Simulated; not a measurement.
# RbS2, r2SCAN: a self-consistent calculation at fixed positions

Program: an electronic-structure code (development build), plane waves with its own PAW datasets. The system is an isolated atom, molecule or cluster in a periodic box.

## Input

Lengths are in Å, energies in eV and positions fractional. Keys for the starting density, mixing and convergence are left out.

```yaml
crystal:
  lattice:
    - [12.504555, 0.0, 0.0]
    - [0.0, 17.295925, 0.0]
    - [0.0, 0.0, 14.568911]
  atoms:
    - { symbol: Rb, position: [0.494124187, 0.500168377, 0.492293659] }
    - { symbol: S, position: [0.522195075, 0.654558062, 0.410101886] }
    - { symbol: S, position: [0.477804925, 0.345441938, 0.589898114] }
kpoints:
  mp_grid: { grid: [1, 1, 1], shift: [0.0, 0.0, 0.0] }
magnetization:
  spin_polarized: false
scf:
  occupations: { method: gaussian, width: 0.0124 }
  lower_state_search: "off"
hamiltonian:
  pseudopotentials: { kind: paw }
  xc: r2scan
total_charge: 1
basis:
  ecutwfc: 500
```

## Result

- Free energy: -5077.6889 eV per cell, -1692.5630 eV per atom (its zero depends on the PAW datasets)
- Energy extrapolated to zero smearing: -5077.6796 eV per cell
- Valence electrons: 20
- k-points at the start of the run: 1
- Spin: not polarised

Electrons near each atom are the smooth valence density's integral over a sphere (radii in Å: Rb 1.40, S 1.32). The spheres may overlap, only waves up to 11 Å⁻¹ are summed, and the values aren't ionic charges.

| Atom | Electrons |
|---|---|
| Rb 1 | 7.45 |
| S 2 | 4.71 |
| S 3 | 4.69 |

Long-wave Fourier components of the smooth valence density, as its integral over the cell times exp(-iG·r), in electrons:

| h k l | d, Å | Re | Im |
|---|---|---|---|
| 0 1 0 | 17.296 | -14.6 | 0.02 |
| 0 0 1 | 14.569 | -17.6 | -0.39 |
| 1 0 0 | 12.505 | -19.0 | -0.29 |
| 0 1 1 | 11.143 | 18.0 | 0.37 |
| 0 1 -1 | 11.143 | 8.26 | -0.39 |
| 1 1 0 | 10.134 | 12.6 | 0.26 |
| 1 -1 0 | 10.134 | 15.1 | 0.30 |
| 1 0 1 | 9.489 | 17.5 | 0.66 |
| 1 0 -1 | 9.489 | 15.9 | -0.09 |
| 0 2 0 | 8.648 | 3.78 | -0.03 |
| 1 1 1 | 8.319 | -16.5 | -0.63 |
| 1 1 -1 | 8.319 | -6.49 | 0.11 |
| 1 -1 1 | 8.319 | -9.39 | -0.65 |
| 1 -1 -1 | 8.319 | -17.7 | 0.08 |

This state isn't known to be the ground state.
